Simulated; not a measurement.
# Ge2Y2Al2, PBE: a self-consistent calculation at fixed positions

Program: an electronic-structure code (development build), plane waves with its own PAW datasets. The cell is a crystal's, with a point defect. It was generated, and needn't be a real material.

## Input

Lengths are in Å, energies in eV and positions fractional. Keys for the starting density, mixing and convergence are left out.

```yaml
crystal:
  lattice:
    - [3.972651, -0.027685, 0.053422]
    - [2.022005, -5.295627, -0.026614]
    - [-0.076031, -0.058888, -5.69117]
  atoms:
    - { symbol: Ge, position: [0.340089, 0.397729, 0.734585] }
    - { symbol: "Y", position: [0.710434, 0.637679, 0.270179] }
    - { symbol: "Y", position: [0.607622, 0.782754, 0.780318] }
    - { symbol: Ge, position: [0.416487, 0.228745, 0.262341] }
    - { symbol: Al, position: [0.025663, 0.030171, 0.017835] }
    - { symbol: Al, position: [0.006056, 0.998214, 0.470672] }
kpoints:
  mp_grid: { grid: [5, 4, 3], shift: [0.0, 0.5, 0.5] }
magnetization:
  spin_polarized: false
scf:
  occupations: { method: fermi_dirac }
  lower_state_search: "off"
hamiltonian:
  pseudopotentials: { kind: paw }
  xc: pbe
basis:
  ecutwfc: 420
```

## Result

- Free energy: -17362.1029 eV per cell, -2893.6838 eV per atom (its zero depends on the PAW datasets)
- Energy extrapolated to zero smearing: -17362.0361 eV per cell
- Valence electrons: 56
- k-points at the start of the run: 30
- Spin: not polarised

Electrons near each atom are the smooth valence density's integral over a sphere (radii in Å: Ge 1.40, Y 1.40, Al 1.40). The spheres may overlap, only waves up to 11 Å⁻¹ are summed, and the values aren't ionic charges.

| Atom | Electrons |
|---|---|
| Ge 1 | 12.77 |
| Y 2 | 9.06 |
| Y 3 | 9.28 |
| Ge 4 | 13.07 |
| Al 5 | 2.27 |
| Al 6 | 2.25 |

Long-wave Fourier components of the smooth valence density, as its integral over the cell times exp(-iG·r), in electrons:

| h k l | d, Å | Re | Im |
|---|---|---|---|
| 0 0 1 | 5.689 | -1.61 | -0.59 |
| 0 1 0 | 5.281 | -8.23 | -5.08 |
| 0 1 1 | 3.911 | -4.19 | -2.97 |
| 0 1 -1 | 3.831 | 7.27 | 6.65 |
| 1 1 0 | 3.735 | -14.3 | 9.39 |
| 1 0 0 | 3.700 | -19.8 | -4.32 |
| 1 0 -1 | 3.149 | -4.72 | 0.82 |
| 1 1 -1 | 3.148 | 3.15 | -5.97 |
| 1 1 1 | 3.096 | -2.83 | 2.28 |
| 1 0 1 | 3.057 | 5.68 | 1.30 |
| 0 0 2 | 2.844 | -27.2 | 2.77 |
| 1 2 0 | 2.653 | 19.2 | -4.00 |
| 0 2 0 | 2.640 | -10.4 | 3.71 |
| 1 -1 0 | 2.616 | 18.0 | -3.13 |

This state isn't known to be the ground state.
